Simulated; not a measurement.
# Co2F6Tl2, PBE +U: a self-consistent calculation at fixed positions

Program: an electronic-structure code (development build), plane waves with its own PAW datasets. The cell is a known structure type with other elements put in, at an estimated volume. It was generated, and needn't be a real material.

## Input

Lengths are in Å, energies in eV and positions fractional. Keys for the starting density, mixing and convergence are left out.

```yaml
crystal:
  lattice:
    - [0.0, 4.19723206, 4.19723206]
    - [4.19723206, 0.0, 4.19723206]
    - [4.19723206, 4.19723206, 0.0]
  atoms:
    - { symbol: Co, position: [0.0, 0.0, 0.0], spin: 3.0 }
    - { symbol: Co, position: [0.5, 0.5, 0.5], spin: -3.0 }
    - { symbol: F, position: [0.75, 0.25, 0.25] }
    - { symbol: F, position: [0.25, 0.75, 0.75] }
    - { symbol: F, position: [0.25, 0.75, 0.25] }
    - { symbol: F, position: [0.75, 0.25, 0.75] }
    - { symbol: F, position: [0.25, 0.25, 0.75] }
    - { symbol: F, position: [0.75, 0.75, 0.25] }
    - { symbol: Tl, position: [0.25, 0.25, 0.25] }
    - { symbol: Tl, position: [0.75, 0.75, 0.75] }
kpoints:
  mp_grid: { grid: [4, 4, 4], shift: [0.0, 0.0, 0.0] }
magnetization:
  spin_polarized: true
scf:
  occupations: { method: fermi_dirac, width: 0.0185 }
hamiltonian:
  pseudopotentials: { kind: paw }
  xc: pbe
  hubbard:
    projectors: all-electron-ortho-atomic
    sites: [{ species: Co, l: d, u_eff: 4.77 }]
basis:
  ecutwfc: 420
```

## Result

- Free energy: -37990.4283 eV per cell, -3799.0428 eV per atom (its zero depends on the PAW datasets)
- Energy extrapolated to zero smearing: -37990.4283 eV per cell
- Valence electrons: 102
- k-points at the start of the run: 36 (the crystal's symmetry wasn't imposed)
- Spin: collinear
- Total spin moment of the cell: about 0.0 μB

Electrons near each atom are the smooth valence density's integral over a sphere (radii in Å: Co 1.39, F 0.96, Tl 1.40). The spheres may overlap, only waves up to 11 Å⁻¹ are summed, and the values aren't ionic charges. The spin moments are the program's own, from other spheres that don't overlap.

| Atom | Electrons | Spin moment, μB |
|---|---|---|
| Co 1 | 16.11 | 2.65 |
| Co 2 | 16.11 | -2.65 |
| F 3 | 6.70 | 0.00 |
| F 4 | 6.70 | 0.00 |
| F 5 | 6.70 | 0.00 |
| F 6 | 6.70 | 0.00 |
| F 7 | 6.70 | 0.00 |
| F 8 | 6.70 | 0.00 |
| Tl 9 | 11.06 | 0.00 |
| Tl 10 | 11.06 | 0.00 |

Long-wave Fourier components of the smooth valence density, as its integral over the cell times exp(-iG·r), in electrons:

| h k l | d, Å | Re | Im |
|---|---|---|---|
| 0 1 1 | 4.197 | 22.4 | 0.00 |
| 1 0 1 | 4.197 | 22.4 | 0.00 |
| 1 1 0 | 4.197 | 22.4 | 0.00 |
| 0 1 -1 | 2.968 | 27.3 | 0.00 |
| 1 0 -1 | 2.968 | 27.4 | 0.00 |
| 1 1 2 | 2.968 | 27.4 | 0.00 |
| 1 2 1 | 2.968 | 27.4 | 0.00 |
| 1 -1 0 | 2.968 | 27.4 | 0.00 |
| 2 1 1 | 2.968 | 27.4 | 0.00 |
| 1 0 2 | 2.531 | -0.04 | 0.00 |
| 1 1 -1 | 2.531 | 0.04 | 0.00 |
| 1 2 0 | 2.531 | -0.04 | 0.00 |
| 1 2 2 | 2.531 | -0.07 | 0.00 |
| 1 -1 1 | 2.531 | 0.04 | 0.00 |

This state isn't known to be the ground state.
